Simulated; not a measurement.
# GdB2Ru3, PBE: a self-consistent calculation at fixed positions

Program: an electronic-structure code (development build), plane waves with its own PAW datasets. The cell is a known structure type with other elements put in, then strained and with its atoms displaced. It was generated, and needn't be a real material.

## Input

Lengths are in Å, energies in eV and positions fractional. Keys for the starting density, mixing and convergence are left out.

```yaml
crystal:
  lattice:
    - [5.562032, 0.01055, -0.133587]
    - [-2.771879, 4.755568, 0.044636]
    - [-0.072607, -0.013906, 2.966257]
  atoms:
    - { symbol: Gd, position: [0.004485, 2.5e-05, 0.000433] }
    - { symbol: B, position: [0.328261, 0.673879, 0.010941] }
    - { symbol: B, position: [0.663289, 0.337389, 0.995928] }
    - { symbol: Ru, position: [0.497698, 0.001672, 0.496972] }
    - { symbol: Ru, position: [0.501063, 0.492394, 0.501055] }
    - { symbol: Ru, position: [0.005455, 0.504463, 0.498745] }
kpoints:
  mp_grid: { grid: [4, 4, 6], shift: [0.0, 0.0, 0.5] }
magnetization:
  spin_polarized: false
scf:
  occupations: { method: fermi_dirac }
  lower_state_search: "off"
hamiltonian:
  pseudopotentials: { kind: paw }
  xc: pbe
basis:
  ecutwfc: 420
```

## Result

- Free energy: -27275.7291 eV per cell, -4545.9548 eV per atom (its zero depends on the PAW datasets)
- Energy extrapolated to zero smearing: -27275.3433 eV per cell
- Valence electrons: 72
- k-points at the start of the run: 48
- Spin: not polarised

Electrons near each atom are the smooth valence density's integral over a sphere (radii in Å: Gd 1.40, B 1.15, Ru 1.40). The spheres may overlap, only waves up to 11 Å⁻¹ are summed, and the values aren't ionic charges.

| Atom | Electrons |
|---|---|
| Gd 1 | 15.99 |
| B 2 | 3.21 |
| B 3 | 3.25 |
| Ru 4 | 15.55 |
| Ru 5 | 15.53 |
| Ru 6 | 15.53 |

Long-wave Fourier components of the smooth valence density, as its integral over the cell times exp(-iG·r), in electrons:

| h k l | d, Å | Re | Im |
|---|---|---|---|
| 1 0 0 | 4.807 | -1.01 | -1.01 |
| 1 -1 0 | 4.792 | -1.09 | -1.50 |
| 0 1 0 | 4.761 | -0.96 | -0.32 |
| 0 0 1 | 2.964 | -15.4 | -0.29 |
| 2 -1 0 | 2.779 | 3.11 | 0.96 |
| 1 1 0 | 2.760 | 3.09 | 0.59 |
| 1 -2 0 | 2.752 | 3.11 | 0.78 |
| 1 0 -1 | 2.577 | 16.4 | 0.04 |
| 1 -1 -1 | 2.563 | 16.1 | 0.00 |
| 0 1 -1 | 2.526 | 15.8 | 0.43 |
| 0 1 1 | 2.506 | 15.9 | 0.12 |
| 1 -1 1 | 2.480 | 15.7 | 0.55 |
| 1 0 1 | 2.472 | 15.5 | 0.10 |
| 2 0 0 | 2.403 | 30.1 | -0.96 |

This state isn't known to be the ground state.
